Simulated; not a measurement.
# ClLuO4Bi2, r2SCAN: a self-consistent calculation at fixed positions

Program: an electronic-structure code (development build), plane waves with its own PAW datasets. The cell is strained, with displaced atoms. It was generated, and needn't be a real material.

## Input

Lengths are in Å, energies in eV and positions fractional. Keys for the starting density, mixing and convergence are left out.

```yaml
crystal:
  lattice:
    - [3.756089, -0.006515, 0.062305]
    - [-0.006515, 3.70418, 0.037895]
    - [0.144322, 0.08778, 8.69297]
  atoms:
    - { symbol: Cl, position: [0.002226, 0.02622, 0.508493] }
    - { symbol: Lu, position: [0.994021, 0.013882, 0.003557] }
    - { symbol: O, position: [0.525378, 0.005057, 0.846781] }
    - { symbol: O, position: [0.993599, 0.510665, 0.83366] }
    - { symbol: O, position: [0.50877, 0.008787, 0.153373] }
    - { symbol: O, position: [0.004322, 0.508204, 0.155734] }
    - { symbol: Bi, position: [0.512466, 0.519238, 0.722758] }
    - { symbol: Bi, position: [0.483218, 0.500275, 0.28125] }
kpoints:
  mp_grid: { grid: [5, 5, 2], shift: [0.0, 0.0, 0.5] }
magnetization:
  spin_polarized: false
scf:
  occupations: { method: fermi_dirac }
  lower_state_search: "off"
hamiltonian:
  pseudopotentials: { kind: paw }
  xc: r2scan
total_charge: 2
basis:
  ecutwfc: 500
```

## Result

- Free energy: -42951.1226 eV per cell, -5368.8903 eV per atom (its zero depends on the PAW datasets)
- Energy extrapolated to zero smearing: -42951.0587 eV per cell
- Valence electrons: 84
- k-points at the start of the run: 25
- Spin: not polarised

Electrons near each atom are the smooth valence density's integral over a sphere (radii in Å: Cl 1.28, Lu 1.40, O 0.95, Bi 1.40). The spheres may overlap, only waves up to 11 Å⁻¹ are summed, and the values aren't ionic charges.

| Atom | Electrons |
|---|---|
| Cl 1 | 6.02 |
| Lu 2 | 22.88 |
| O 3 | 5.69 |
| O 4 | 5.70 |
| O 5 | 5.70 |
| O 6 | 5.70 |
| Bi 7 | 12.71 |
| Bi 8 | 12.64 |

Long-wave Fourier components of the smooth valence density, as its integral over the cell times exp(-iG·r), in electrons:

| h k l | d, Å | Re | Im |
|---|---|---|---|
| 0 0 1 | 8.688 | 24.9 | 0.07 |
| 0 0 2 | 4.344 | -2.59 | -1.27 |
| 1 0 0 | 3.755 | 4.96 | 1.54 |
| 0 1 0 | 3.704 | 4.78 | -1.10 |
| 1 0 1 | 3.489 | 15.1 | 1.43 |
| 0 1 1 | 3.432 | 16.9 | -1.36 |
| 1 0 -1 | 3.405 | 19.5 | 1.43 |
| 0 1 -1 | 3.382 | 19.1 | -0.74 |
| 0 0 3 | 2.896 | 4.26 | -1.79 |
| 1 0 2 | 2.889 | 33.0 | -1.28 |
| 0 1 2 | 2.847 | 34.2 | -4.09 |
| 1 0 -2 | 2.795 | 32.3 | 1.99 |
| 0 1 -2 | 2.790 | 33.6 | -1.71 |
| 1 -1 0 | 2.642 | 15.7 | 3.41 |

This state isn't known to be the ground state.
